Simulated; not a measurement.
# Cs2Cl4Ag2, PBE: a self-consistent calculation at fixed positions

Program: an electronic-structure code (development build), plane waves with its own PAW datasets. The cell is strained, with displaced atoms. It was generated, and needn't be a real material.

## Input

Lengths are in Å, energies in eV and positions fractional. Keys for the starting density, mixing and convergence are left out.

```yaml
crystal:
  lattice:
    - [4.323977, -0.021709, 0.113055]
    - [2.209636, -9.573493, -0.061187]
    - [-0.146954, -0.069712, -5.72674]
  atoms:
    - { symbol: Cs, position: [0.604016, 0.827042, 0.859958], spin: 0.125 }
    - { symbol: Cs, position: [0.484529, 0.184004, 0.258561], spin: 0.125 }
    - { symbol: Cl, position: [0.110403, 0.597221, 0.756064], spin: 0.125 }
    - { symbol: Cl, position: [0.727715, 0.432799, 0.198577], spin: 0.125 }
    - { symbol: Ag, position: [0.791492, 0.414781, 0.695021], spin: 0.125 }
    - { symbol: Ag, position: [0.233871, 0.543119, 0.204904], spin: 0.125 }
    - { symbol: Cl, position: [0.028768, 0.131109, 0.699082], spin: 0.125 }
    - { symbol: Cl, position: [0.066423, 0.885609, 0.211796], spin: 0.125 }
kpoints:
  mp_grid: { grid: [4, 2, 3], shift: [0.0, 0.0, 0.0] }
magnetization:
  spin_polarized: true
scf:
  occupations: { method: fermi_dirac, width: 0.0526 }
hamiltonian:
  pseudopotentials: { kind: paw }
  xc: pbe
basis:
  ecutwfc: 420
total_charge: -1.0
```

## Result

- Free energy: -30840.4421 eV per cell, -3855.0553 eV per atom (its zero depends on the PAW datasets)
- Energy extrapolated to zero smearing: -30840.4309 eV per cell
- Valence electrons: 85
- k-points at the start of the run: 14
- Spin: collinear, with every site's spin moment under 0.01 μB

Electrons near each atom are the smooth valence density's integral over a sphere (radii in Å: Cs 1.40, Cl 1.28, Ag 1.40). The spheres may overlap, only waves up to 11 Å⁻¹ are summed, and the values aren't ionic charges.

| Atom | Electrons |
|---|---|
| Cs 1 | 6.79 |
| Cs 2 | 6.76 |
| Cl 3 | 6.30 |
| Cl 4 | 6.44 |
| Ag 5 | 17.97 |
| Ag 6 | 18.20 |
| Cl 7 | 6.23 |
| Cl 8 | 6.27 |

Long-wave Fourier components of the smooth valence density, as its integral over the cell times exp(-iG·r), in electrons:

| h k l | d, Å | Re | Im |
|---|---|---|---|
| 0 1 0 | 9.560 | -28.2 | -4.05 |
| 0 0 1 | 5.720 | 4.31 | -1.49 |
| 0 1 1 | 4.963 | 4.93 | 10.5 |
| 0 1 -1 | 4.855 | -4.89 | 7.73 |
| 0 2 0 | 4.780 | 20.1 | 5.27 |
| 1 1 0 | 4.223 | 8.75 | 0.44 |
| 1 0 0 | 4.203 | 9.37 | 0.83 |
| 0 2 1 | 3.713 | -7.69 | -7.07 |
| 0 2 -1 | 3.624 | 9.58 | 5.91 |
| 1 2 0 | 3.594 | -18.0 | -6.10 |
| 1 -1 0 | 3.558 | -15.9 | -1.80 |
| 1 0 -1 | 3.482 | 19.4 | -13.3 |
| 1 1 -1 | 3.474 | -29.4 | 12.2 |
| 1 1 1 | 3.326 | 25.0 | 3.13 |

This state isn't known to be the ground state.
